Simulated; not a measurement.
# Bi2MnSnTe4, PBE: a self-consistent calculation at fixed positions

Program: an electronic-structure code (development build), plane waves with its own PAW datasets. The cell is a known structure type with other elements put in, at an estimated volume. It was generated, and needn't be a real material.

## Input

Lengths are in Å, energies in eV and positions fractional. Keys for the starting density, mixing and convergence are left out.

```yaml
crystal:
  lattice:
    - [-4.198404, 4.198404, 3.531404]
    - [4.198404, -4.198404, 3.531404]
    - [4.198404, 4.198404, -3.531404]
  atoms:
    - { symbol: Bi, position: [0.5, 0.0, 0.5] }
    - { symbol: Bi, position: [0.0, 0.5, 0.5] }
    - { symbol: Mn, position: [0.5, 0.5, 0.0] }
    - { symbol: Sn, position: [0.0, 0.0, 0.0] }
    - { symbol: Te, position: [0.4262, 0.4262, 0.3588] }
    - { symbol: Te, position: [0.5738, 0.9326, 0.0] }
    - { symbol: Te, position: [0.0674, 0.0674, 0.6412] }
    - { symbol: Te, position: [0.9326, 0.5738, 0.0] }
kpoints:
  mp_grid: { grid: [4, 4, 3], shift: [0.5, 0.5, 0.5] }
magnetization:
  spin_polarized: false
scf:
  occupations: { method: fermi_dirac, width: 0.0427 }
  lower_state_search: "off"
hamiltonian:
  pseudopotentials: { kind: paw }
  xc: pbe
basis:
  ecutwfc: 420
```

## Result

- Free energy: -62633.1464 eV per cell, -7829.1433 eV per atom (its zero depends on the PAW datasets)
- Energy extrapolated to zero smearing: -62633.1097 eV per cell
- Valence electrons: 123
- k-points at the start of the run: 16
- Spin: not polarised

Electrons near each atom are the smooth valence density's integral over a sphere (radii in Å: Bi 1.40, Mn 1.40, Sn 1.40, Te 1.40). The spheres may overlap, only waves up to 11 Å⁻¹ are summed, and the values aren't ionic charges.

| Atom | Electrons |
|---|---|
| Bi 1 | 12.63 |
| Bi 2 | 12.63 |
| Mn 3 | 14.09 |
| Sn 4 | 12.32 |
| Te 5 | 14.05 |
| Te 6 | 14.05 |
| Te 7 | 14.05 |
| Te 8 | 14.05 |

Long-wave Fourier components of the smooth valence density, as its integral over the cell times exp(-iG·r), in electrons:

| h k l | d, Å | Re | Im |
|---|---|---|---|
| 0 0 1 | 5.937 | 10.6 | 0.00 |
| 1 -1 0 | 5.937 | 10.6 | 0.00 |
| 0 1 0 | 5.405 | -1.33 | 0.00 |
| 0 1 -1 | 5.405 | -1.32 | 0.00 |
| 1 0 0 | 5.405 | -1.33 | 0.00 |
| 1 0 -1 | 5.405 | -1.32 | 0.00 |
| 1 -1 1 | 4.198 | 13.4 | 0.00 |
| 1 -1 -1 | 4.198 | 13.4 | 0.00 |
| 1 1 -1 | 3.531 | -3.78 | 0.00 |
| 0 1 1 | 3.316 | -2.42 | 28.5 |
| 0 1 -2 | 3.316 | -2.42 | 28.5 |
| 1 0 1 | 3.316 | -2.42 | 28.5 |
| 1 0 -2 | 3.316 | -2.42 | 28.5 |
| 1 -2 0 | 3.316 | -2.42 | 28.5 |

This state isn't known to be the ground state.
